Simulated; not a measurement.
# Cu16Au15, PBE: a self-consistent calculation at fixed positions

Program: an electronic-structure code (development build), plane waves with its own PAW datasets. The cell is a crystal's, with a point defect. It was generated, and needn't be a real material.

## Input

Lengths are in Å, energies in eV and positions fractional. Keys for the starting density, mixing and convergence are left out.

```yaml
crystal:
  lattice:
    - [3.910204, 4.024765, -3.912767]
    - [-3.836589, 7.859862, -0.125186]
    - [3.717927, -0.175384, 7.42894]
  atoms:
    - { symbol: Cu, position: [0.007613, 0.250742, 0.239125] }
    - { symbol: Cu, position: [0.988479, 0.750595, 0.749448] }
    - { symbol: Cu, position: [0.469099, 0.017593, 0.501677] }
    - { symbol: Cu, position: [0.237119, 0.129255, 0.884917] }
    - { symbol: Cu, position: [0.505225, 0.498241, 0.006428] }
    - { symbol: Cu, position: [0.265656, 0.61327, 0.34936] }
    - { symbol: Cu, position: [0.750405, 0.37891, 0.635804] }
    - { symbol: Cu, position: [0.722726, 0.889148, 0.099359] }
    - { symbol: Cu, position: [0.117075, 0.436432, 0.795834] }
    - { symbol: Cu, position: [0.103492, 0.931372, 0.31605] }
    - { symbol: Cu, position: [0.658888, 0.165001, 0.078556] }
    - { symbol: Cu, position: [0.375828, 0.290441, 0.429686] }
    - { symbol: Cu, position: [0.677446, 0.676118, 0.594131] }
    - { symbol: Cu, position: [0.350586, 0.795169, 0.973543] }
    - { symbol: Cu, position: [0.866484, 0.019376, 0.664366] }
    - { symbol: Cu, position: [0.873649, 0.572348, 0.175897] }
    - { symbol: Au, position: [0.129896, 0.19246, 0.573314] }
    - { symbol: Au, position: [0.139394, 0.675128, 0.052202] }
    - { symbol: Au, position: [0.368805, 0.044673, 0.170357] }
    - { symbol: Au, position: [0.599424, 0.448686, 0.318665] }
    - { symbol: Au, position: [0.401681, 0.561194, 0.689308] }
    - { symbol: Au, position: [0.636111, 0.955553, 0.803995] }
    - { symbol: Au, position: [0.888539, 0.807259, 0.440504] }
    - { symbol: Au, position: [0.003877, 0.996882, 0.998465] }
    - { symbol: Au, position: [0.994347, 0.472868, 0.465921] }
    - { symbol: Au, position: [0.495646, 0.278153, 0.776522] }
    - { symbol: Au, position: [0.244347, 0.378059, 0.130354] }
    - { symbol: Au, position: [0.488357, 0.756145, 0.239399] }
    - { symbol: Au, position: [0.266985, 0.895144, 0.623646] }
    - { symbol: Au, position: [0.775804, 0.126893, 0.374945] }
    - { symbol: Au, position: [0.763226, 0.632181, 0.85581] }
kpoints:
  mp_grid: { grid: [3, 2, 3], shift: [0.0, 0.5, 0.5] }
magnetization:
  spin_polarized: false
scf:
  occupations: { method: fermi_dirac }
  lower_state_search: "off"
hamiltonian:
  pseudopotentials: { kind: paw }
  xc: pbe
basis:
  ecutwfc: 420
```

## Result

- Free energy: -303236.2360 eV per cell, -9781.8141 eV per atom (its zero depends on the PAW datasets)
- Energy extrapolated to zero smearing: -303236.0802 eV per cell
- Valence electrons: 589
- k-points at the start of the run: 9
- Spin: not polarised

Electrons near each atom are the smooth valence density's integral over a sphere (radii in Å: Cu 1.40, Au 1.40). The spheres may overlap, only waves up to 11 Å⁻¹ are summed, and the values aren't ionic charges.

| Atom | Electrons |
|---|---|
| Cu 1 | 18.73 |
| Cu 2 | 18.84 |
| Cu 3 | 18.73 |
| Cu 4 | 18.60 |
| Cu 5 | 18.78 |
| Cu 6 | 18.84 |
| Cu 7 | 18.64 |
| Cu 8 | 18.69 |
| Cu 9 | 18.70 |
| Cu 10 | 18.72 |
| Cu 11 | 18.72 |
| Cu 12 | 18.65 |
| Cu 13 | 19.03 |
| Cu 14 | 19.26 |
| Cu 15 | 18.86 |
| Cu 16 | 18.54 |
| Au 17 | 18.18 |
| Au 18 | 18.24 |
| Au 19 | 18.16 |
| Au 20 | 18.08 |
| Au 21 | 17.97 |
| Au 22 | 18.17 |
| Au 23 | 18.05 |
| Au 24 | 18.14 |
| Au 25 | 18.06 |
| Au 26 | 18.00 |
| Au 27 | 18.07 |
| Au 28 | 18.18 |
| Au 29 | 18.05 |
| Au 30 | 18.03 |
| Au 31 | 18.24 |

Long-wave Fourier components of the smooth valence density, as its integral over the cell times exp(-iG·r), in electrons:

| h k l | d, Å | Re | Im |
|---|---|---|---|
| 0 1 0 | 8.268 | 7.28 | 15.7 |
| 0 0 1 | 7.897 | -6.64 | -8.86 |
| 1 0 0 | 6.398 | -3.68 | -10.9 |
| 0 1 -1 | 6.245 | 13.1 | 21.4 |
| 1 1 0 | 5.775 | -7.81 | 14.8 |
| 1 0 -1 | 5.603 | -2.76 | -12.6 |
| 1 1 -1 | 5.556 | 10.6 | 30.1 |
| 0 1 1 | 5.294 | -4.41 | 21.3 |
| 1 -1 0 | 4.558 | 25.5 | -6.79 |
| 1 0 1 | 4.514 | -27.2 | -15.3 |
| 0 2 0 | 4.134 | 26.0 | -8.37 |
| 1 1 1 | 4.095 | -3.56 | -0.39 |
| 1 -1 -1 | 4.063 | -19.5 | -11.4 |
| 1 2 -1 | 4.010 | 14.5 | -1.33 |

This state isn't known to be the ground state.
